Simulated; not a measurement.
# Mn3N, r2SCAN +U with spin-orbit coupling: a self-consistent calculation at fixed positions

Program: an electronic-structure code (development build), plane waves with its own PAW datasets. The cell is a known structure type with other elements put in, at an estimated volume. It was generated, and needn't be a real material.

## Input

Lengths are in Å, energies in eV and positions fractional. Keys for the starting density, mixing and convergence are left out.

```yaml
crystal:
  lattice:
    - [3.872764, 0.0, 0.0]
    - [0.0, 3.872764, 0.0]
    - [0.0, 0.0, 3.872764]
  atoms:
    - { symbol: Mn, position: [0.5, 0.0, 0.0], spin: 4.5, spin_axis: [-0.9075, 0.27393, 0.31843] }
    - { symbol: Mn, position: [0.0, 0.5, 0.0], spin: 4.5, spin_axis: [-0.9075, 0.27393, 0.31843] }
    - { symbol: Mn, position: [0.0, 0.0, 0.5], spin: 4.5, spin_axis: [-0.9075, 0.27393, 0.31843] }
    - { symbol: "N", position: [0.0, 0.0, 0.0] }
kpoints:
  mp_grid: { grid: [5, 5, 5], shift: [0.5, 0.5, 0.5] }
magnetization:
  noncollinear: true
  spin_orbit: true
scf:
  occupations: { method: cold, width: 0.0235 }
hamiltonian:
  pseudopotentials: { kind: paw_fr }
  xc: r2scan
  hubbard:
    projectors: all-electron-ortho-atomic
    sites: [{ species: Mn, l: d, u_eff: 2.39 }]
basis:
  ecutwfc: 500
```

## Result

- Free energy: -12090.3777 eV per cell, -3022.5944 eV per atom (its zero depends on the PAW datasets)
- Energy extrapolated to zero smearing: -12090.3778 eV per cell
- Valence electrons: 50
- k-points at the start of the run: 63
- Spin: spinor wavefunctions
- Total spin moment of the cell: about (-3.5, 1.0, 1.2) μB

Electrons near each atom are the smooth valence density's integral over a sphere (radii in Å: Mn 1.40, N 1.02). The spheres may overlap, only waves up to 11 Å⁻¹ are summed, and the values aren't ionic charges. The spin moments are the program's own, under a smooth weight round each atom that overlaps its neighbours', so an atom can show some of a neighbour's spin and they needn't add up to the total.

| Atom | Electrons | Spin moment (x, y, z), μB |
|---|---|---|
| Mn 1 | 14.73 | 3.38, -1.02, -1.19 |
| Mn 2 | 14.74 | -3.30, 1.00, 1.16 |
| Mn 3 | 14.71 | -3.41, 1.03, 1.20 |
| N 4 | 5.35 | -0.32, 0.10, 0.11 |

Eigenvalues of the Hubbard occupation matrices (spin and orbital together):

- Mn 1 3d: 0.02 0.06 0.09 0.10 0.38 0.88 0.97 0.97 0.98 0.99
- Mn 2 3d: 0.04 0.05 0.10 0.27 0.30 0.87 0.97 0.98 0.99 0.99
- Mn 3 3d: 0.05 0.05 0.10 0.17 0.29 0.88 0.97 0.99 0.99 0.99

Long-wave Fourier components of the smooth valence density, as its integral over the cell times exp(-iG·r), in electrons:

| h k l | d, Å | Re | Im |
|---|---|---|---|
| 0 0 1 | 3.873 | 15.7 | 0.00 |
| 0 1 0 | 3.873 | 15.6 | 0.00 |
| 1 0 0 | 3.873 | 15.7 | 0.00 |
| 0 1 1 | 2.739 | -6.51 | 0.00 |
| 0 1 -1 | 2.739 | -6.51 | 0.00 |
| 1 0 1 | 2.739 | -6.53 | 0.00 |
| 1 0 -1 | 2.739 | -6.53 | 0.00 |
| 1 1 0 | 2.739 | -6.55 | 0.00 |
| 1 -1 0 | 2.739 | -6.55 | 0.00 |
| 1 1 1 | 2.236 | -22.5 | 0.00 |
| 1 1 -1 | 2.236 | -22.5 | 0.00 |
| 1 -1 1 | 2.236 | -22.5 | 0.00 |
| 1 -1 -1 | 2.236 | -22.5 | 0.00 |
| 0 0 2 | 1.936 | 24.1 | 0.00 |

This state isn't known to be the ground state.
